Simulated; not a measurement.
# Na2C4Ag2N4, PBEsol with spin-orbit coupling: a self-consistent calculation at fixed positions

Program: an electronic-structure code (development build), plane waves with its own PAW datasets. The cell matches entry 2020359 of the Crystallography Open Database, at 1.048 times its volume per atom.

## Input

Lengths are in Å, energies in eV and positions fractional. Keys for the starting density, mixing and convergence are left out.

```yaml
crystal:
  lattice:
    - [0.0, 3.768755, 0.0]
    - [3.33804, -1.884377, 0.0]
    - [0.630317, 0.0, -17.609429]
  atoms:
    - { symbol: Na, position: [0.9611, 0.0, 0.25] }
    - { symbol: Na, position: [0.0389, 0.0, 0.75] }
    - { symbol: C, position: [0.8008, 0.3862, 0.8911] }
    - { symbol: C, position: [0.4146, 0.6138, 0.6089] }
    - { symbol: C, position: [0.1992, 0.6138, 0.1089] }
    - { symbol: C, position: [0.5854, 0.3862, 0.3911] }
    - { symbol: Ag, position: [0.5, 0.5, 0.5] }
    - { symbol: Ag, position: [0.0, 0.5, 0.0] }
    - { symbol: "N", position: [0.693, 0.3216, 0.8282] }
    - { symbol: "N", position: [0.3714, 0.6784, 0.6718] }
    - { symbol: "N", position: [0.307, 0.6784, 0.1718] }
    - { symbol: "N", position: [0.6286, 0.3216, 0.3282] }
kpoints:
  mp_grid: { grid: [6, 5, 1], shift: [0.0, 0.0, 0.0] }
magnetization:
  noncollinear: true
  spin_orbit: true
scf:
  occupations: { method: fermi_dirac, width: 0.0207 }
hamiltonian:
  pseudopotentials: { kind: paw_fr }
  xc: pbesol
basis:
  ecutwfc: 420
```

## Result

- Free energy: -20500.1154 eV per cell, -1708.3429 eV per atom (its zero depends on the PAW datasets)
- Energy extrapolated to zero smearing: -20500.1154 eV per cell
- Valence electrons: 92
- k-points at the start of the run: 16
- Spin: spinor wavefunctions, with every site's spin moment under 0.01 μB

Electrons near each atom are the smooth valence density's integral over a sphere (radii in Å: Na 1.40, C 1.06, Ag 1.40, N 1.02). The spheres may overlap, only waves up to 11 Å⁻¹ are summed, and the values aren't ionic charges.

| Atom | Electrons |
|---|---|
| Na 1 | 8.22 |
| Na 2 | 8.22 |
| C 3 | 4.56 |
| C 4 | 4.56 |
| C 5 | 4.56 |
| C 6 | 4.56 |
| Ag 7 | 18.21 |
| Ag 8 | 18.21 |
| N 9 | 5.28 |
| N 10 | 5.28 |
| N 11 | 5.28 |
| N 12 | 5.28 |

Long-wave Fourier components of the smooth valence density, as its integral over the cell times exp(-iG·r), in electrons:

| h k l | d, Å | Re | Im |
|---|---|---|---|
| 0 0 2 | 8.805 | 11.3 | 0.00 |
| 0 0 4 | 4.402 | 28.5 | 0.00 |
| 0 1 0 | 3.336 | -27.1 | 0.00 |
| 1 0 0 | 3.281 | 3.07 | 0.00 |
| 1 -1 0 | 3.281 | 3.07 | 0.00 |
| 1 -1 -1 | 3.236 | -32.8 | 0.00 |
| 1 0 1 | 3.236 | 32.8 | 0.00 |
| 1 0 -1 | 3.216 | 31.3 | 0.00 |
| 1 -1 1 | 3.216 | -31.3 | 0.00 |
| 0 1 2 | 3.157 | -21.2 | 0.00 |
| 1 0 2 | 3.093 | -25.6 | 0.00 |
| 1 -1 -2 | 3.093 | -25.6 | 0.00 |
| 0 1 -2 | 3.083 | -53.5 | 0.00 |
| 1 0 -2 | 3.057 | 6.52 | 0.00 |

This state isn't known to be the ground state.
